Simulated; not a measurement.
# Br6Zr2Si2, PBE: a self-consistent calculation at fixed positions

Program: an electronic-structure code (development build), plane waves with its own PAW datasets. The cell is a known structure type with other elements put in, then strained and with its atoms displaced. It was generated, and needn't be a real material.

## Input

Lengths are in Å, energies in eV and positions fractional. Keys for the starting density, mixing and convergence are left out.

```yaml
crystal:
  lattice:
    - [3.171228, 5.391153, -0.224874]
    - [-3.186886, 5.400194, -0.24876]
    - [0.027802, -3.855649, 6.000281]
  atoms:
    - { symbol: Br, position: [0.560525, 0.009303, 0.752168] }
    - { symbol: Br, position: [0.223207, 0.541664, 0.730909] }
    - { symbol: Br, position: [0.985003, 0.18748, 0.706395] }
    - { symbol: Br, position: [0.447946, 0.031656, 0.275462] }
    - { symbol: Br, position: [0.812959, 0.423379, 0.261515] }
    - { symbol: Br, position: [0.062371, 0.790435, 0.275343] }
    - { symbol: Zr, position: [0.36357, 0.377516, 0.102379] }
    - { symbol: Zr, position: [0.593121, 0.670723, 0.927605] }
    - { symbol: Si, position: [0.174287, 0.145101, 0.463758] }
    - { symbol: Si, position: [0.838324, 0.847028, 0.540106] }
kpoints:
  mp_grid: { grid: [4, 4, 3], shift: [0.5, 0.5, 0.0] }
magnetization:
  spin_polarized: false
scf:
  occupations: { method: fermi_dirac }
  lower_state_search: "off"
hamiltonian:
  pseudopotentials: { kind: paw }
  xc: pbe
basis:
  ecutwfc: 420
```

## Result

- Free energy: -26331.9685 eV per cell, -2633.1969 eV per atom (its zero depends on the PAW datasets)
- Energy extrapolated to zero smearing: -26331.8699 eV per cell
- Valence electrons: 74
- k-points at the start of the run: 24
- Spin: not polarised

Electrons near each atom are the smooth valence density's integral over a sphere (radii in Å: Br 1.40, Zr 1.40, Si 1.40). The spheres may overlap, only waves up to 11 Å⁻¹ are summed, and the values aren't ionic charges.

| Atom | Electrons |
|---|---|
| Br 1 | 6.39 |
| Br 2 | 6.57 |
| Br 3 | 6.41 |
| Br 4 | 6.45 |
| Br 5 | 6.41 |
| Br 6 | 6.49 |
| Zr 7 | 10.28 |
| Zr 8 | 10.32 |
| Si 9 | 4.17 |
| Si 10 | 3.77 |

Long-wave Fourier components of the smooth valence density, as its integral over the cell times exp(-iG·r), in electrons:

| h k l | d, Å | Re | Im |
|---|---|---|---|
| 0 0 1 | 5.825 | 6.87 | -1.61 |
| 1 1 -1 | 5.274 | -3.39 | -0.06 |
| 1 0 0 | 5.163 | -8.13 | -3.54 |
| 0 1 0 | 5.154 | -4.07 | -0.35 |
| 0 1 -1 | 4.753 | -8.85 | 0.25 |
| 1 0 -1 | 4.717 | -11.6 | 0.31 |
| 1 1 0 | 4.411 | -5.91 | 1.02 |
| 1 1 -2 | 3.548 | -11.7 | -1.92 |
| 1 0 1 | 3.351 | -13.8 | -0.60 |
| 0 1 1 | 3.334 | -11.2 | 3.73 |
| 1 -1 0 | 3.179 | 5.56 | 3.61 |
| 1 2 -1 | 3.127 | 7.62 | -1.32 |
| 2 1 -1 | 3.121 | 6.04 | 4.24 |
| 0 1 -2 | 3.018 | 5.33 | 0.20 |

This state isn't known to be the ground state.
